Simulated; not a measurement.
# Ni2, a composed functional: a self-consistent calculation at fixed positions

Program: an electronic-structure code (development build), plane waves with its own PAW datasets. The cell is a known structure type with other elements put in, at an estimated volume. It was generated, and needn't be a real material.

## Input

Lengths are in Å, energies in eV and positions fractional. Keys for the starting density, mixing and convergence are left out.

```yaml
crystal:
  lattice:
    - [2.336526, 2.336526, 0.0]
    - [3.504789, 1.168263, -1.854743]
    - [1.168263, 3.504789, -1.854743]
  atoms:
    - { symbol: Ni, position: [0.0, 0.0, 0.0], spin: 2.0 }
    - { symbol: Ni, position: [0.5, 0.5, 0.5], spin: 2.0 }
kpoints:
  mp_grid: { grid: [11, 7, 7], shift: [0.5, 0.0, 0.0] }
magnetization:
  spin_polarized: true
scf:
  occupations: { method: fermi_dirac }
hamiltonian:
  pseudopotentials: { kind: paw }
  xc: { exchange: r2scan, correlation: pbesol }
basis:
  ecutwfc: 500
```

## Result

- Free energy: -11699.4377 eV per cell, -5849.7189 eV per atom (its zero depends on the PAW datasets)
- Energy extrapolated to zero smearing: -11699.3974 eV per cell
- Valence electrons: 36
- k-points at the start of the run: 156
- Spin: collinear
- Total spin moment of the cell: about 1.4 μB

Electrons near each atom are the smooth valence density's integral over a sphere (radii in Å: Ni 1.38). The spheres may overlap, only waves up to 11 Å⁻¹ are summed, and the values aren't ionic charges. The spin moments are the program's own, from other spheres that don't overlap.

| Atom | Electrons | Spin moment, μB |
|---|---|---|
| Ni 1 | 18.22 | 0.76 |
| Ni 2 | 18.22 | 0.76 |

Long-wave Fourier components of the smooth valence density, as its integral over the cell times exp(-iG·r), in electrons:

| h k l | d, Å | Re | Im |
|---|---|---|---|
| 1 0 1 | 1.977 | 20.7 | 0.00 |
| 1 1 0 | 1.977 | 20.7 | 0.00 |
| 1 2 1 | 1.977 | 20.7 | 0.00 |
| 1 1 2 | 1.977 | 20.7 | 0.00 |
| 0 1 1 | 1.855 | 19.6 | 0.00 |
| 2 2 2 | 1.652 | 17.5 | 0.00 |
| 0 1 -1 | 1.652 | 17.5 | 0.00 |
| 0 2 0 | 1.234 | 11.8 | 0.00 |
| 2 1 1 | 1.234 | 11.8 | 0.00 |
| 0 0 2 | 1.234 | 11.8 | 0.00 |
| 2 3 3 | 1.234 | 11.8 | 0.00 |
| 2 3 1 | 1.168 | 10.7 | 0.00 |
| 2 1 3 | 1.168 | 10.7 | 0.00 |
| 1 0 -1 | 1.093 | 9.44 | 0.00 |

This state isn't known to be the ground state.
